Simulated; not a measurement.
# HfNi2Sr, a composed functional: a self-consistent calculation at fixed positions

Program: an electronic-structure code (development build), plane waves with its own PAW datasets. The cell is a known structure type with other elements put in, then strained and with its atoms displaced. It was generated, and needn't be a real material.

## Input

Lengths are in Å, energies in eV and positions fractional. Keys for the starting density, mixing and convergence are left out.

```yaml
crystal:
  lattice:
    - [-0.011999, 3.30496, 3.273718]
    - [3.239801, 0.012364, 3.249354]
    - [3.261235, 3.30203, -0.009069]
  atoms:
    - { symbol: Hf, position: [0.476017, 0.484503, 0.497002] }
    - { symbol: Ni, position: [0.300209, 0.167681, 0.266668] }
    - { symbol: Ni, position: [0.738906, 0.744602, 0.734869] }
    - { symbol: Sr, position: [0.044284, 0.990958, 0.966542] }
kpoints:
  mp_grid: { grid: [5, 5, 5], shift: [0.5, 0.5, 0.0] }
magnetization:
  spin_polarized: false
scf:
  occupations: { method: fermi_dirac }
  lower_state_search: "off"
hamiltonian:
  pseudopotentials: { kind: paw }
  xc: { exchange: slater, correlation: vwn5 }
basis:
  ecutwfc: 420
```

## Result

- Free energy: -30468.9853 eV per cell, -7617.2463 eV per atom (its zero depends on the PAW datasets)
- Energy extrapolated to zero smearing: -30468.9318 eV per cell
- Valence electrons: 72
- k-points at the start of the run: 63
- Spin: not polarised

Electrons near each atom are the smooth valence density's integral over a sphere (radii in Å: Hf 1.40, Ni 1.38, Sr 1.40). The spheres may overlap, only waves up to 11 Å⁻¹ are summed, and the values aren't ionic charges.

| Atom | Electrons |
|---|---|
| Hf 1 | 23.98 |
| Ni 2 | 17.67 |
| Ni 3 | 17.63 |
| Sr 4 | 8.43 |

Long-wave Fourier components of the smooth valence density, as its integral over the cell times exp(-iG·r), in electrons:

| h k l | d, Å | Re | Im |
|---|---|---|---|
| 1 0 0 | 3.795 | -19.6 | -3.89 |
| 0 0 1 | 3.790 | -17.0 | 0.87 |
| 1 1 1 | 3.776 | -11.6 | -5.04 |
| 0 1 0 | 3.757 | -6.77 | 0.39 |
| 1 0 1 | 3.297 | -3.76 | 6.27 |
| 1 1 0 | 3.266 | -5.29 | -0.95 |
| 0 1 1 | 3.256 | -3.98 | -4.06 |
| 2 1 1 | 2.326 | 38.8 | 5.44 |
| 1 1 2 | 2.320 | 39.6 | 7.91 |
| 1 0 -1 | 2.318 | 40.0 | -2.33 |
| 0 1 -1 | 2.315 | 38.3 | 6.74 |
| 1 -1 0 | 2.314 | 36.6 | -8.51 |
| 1 2 1 | 2.294 | 36.9 | 14.5 |
| 2 0 1 | 1.987 | 0.11 | -6.98 |

This state isn't known to be the ground state.
